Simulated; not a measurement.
# Ge2Al2Ca3, r2SCAN: a self-consistent calculation at fixed positions

Program: an electronic-structure code (development build), plane waves with its own PAW datasets. The cell is a known structure type with other elements put in, at an estimated volume. It was generated, and needn't be a real material.

## Input

Lengths are in Å, energies in eV and positions fractional. Keys for the starting density, mixing and convergence are left out.

```yaml
crystal:
  lattice:
    - [0.0, 0.0, 4.639626]
    - [3.913632, 0.0, 0.0]
    - [1.956816, 9.130687, -2.319813]
  atoms:
    - { symbol: Ge, position: [0.361, 0.639, 0.722] }
    - { symbol: Ge, position: [0.639, 0.361, 0.278] }
    - { symbol: Al, position: [0.434, 0.066, 0.868] }
    - { symbol: Al, position: [0.566, 0.934, 0.132] }
    - { symbol: Ca, position: [0.0, 0.5, 0.0] }
    - { symbol: Ca, position: [0.185, 0.815, 0.37] }
    - { symbol: Ca, position: [0.815, 0.185, 0.63] }
kpoints:
  mp_grid: { grid: [4, 5, 2], shift: [0.0, 0.5, 0.0] }
magnetization:
  spin_polarized: false
scf:
  occupations: { method: fermi_dirac }
  lower_state_search: "off"
hamiltonian:
  pseudopotentials: { kind: paw }
  xc: r2scan
basis:
  ecutwfc: 500
```

## Result

- Free energy: -15155.5567 eV per cell, -2165.0795 eV per atom (its zero depends on the PAW datasets)
- Energy extrapolated to zero smearing: -15155.5292 eV per cell
- Valence electrons: 64
- k-points at the start of the run: 22
- Spin: not polarised

Electrons near each atom are the smooth valence density's integral over a sphere (radii in Å: Ge 1.40, Al 1.40, Ca 1.40). The spheres may overlap, only waves up to 11 Å⁻¹ are summed, and the values aren't ionic charges.

| Atom | Electrons |
|---|---|
| Ge 1 | 13.19 |
| Ge 2 | 13.19 |
| Al 3 | 2.38 |
| Al 4 | 2.38 |
| Ca 5 | 8.39 |
| Ca 6 | 8.42 |
| Ca 7 | 8.42 |

Long-wave Fourier components of the smooth valence density, as its integral over the cell times exp(-iG·r), in electrons:

| h k l | d, Å | Re | Im |
|---|---|---|---|
| 0 0 1 | 9.131 | -4.57 | 0.00 |
| 0 0 2 | 4.565 | -16.0 | 0.00 |
| 1 0 0 | 4.497 | -4.67 | 0.00 |
| 1 0 -1 | 4.497 | -4.67 | 0.00 |
| 0 1 0 | 3.827 | -13.4 | 0.00 |
| 0 1 1 | 3.827 | -13.4 | 0.00 |
| 1 0 1 | 3.690 | 12.5 | 0.00 |
| 1 0 -2 | 3.690 | 12.5 | 0.00 |
| 0 1 2 | 3.292 | 1.19 | 0.00 |
| 0 1 -1 | 3.292 | 1.19 | 0.00 |
| 0 0 3 | 3.044 | 23.7 | 0.00 |
| 1 1 0 | 2.991 | 24.0 | 0.00 |
| 1 -1 -1 | 2.991 | 24.0 | 0.00 |
| 1 0 2 | 2.870 | 21.7 | 0.00 |

This state isn't known to be the ground state.
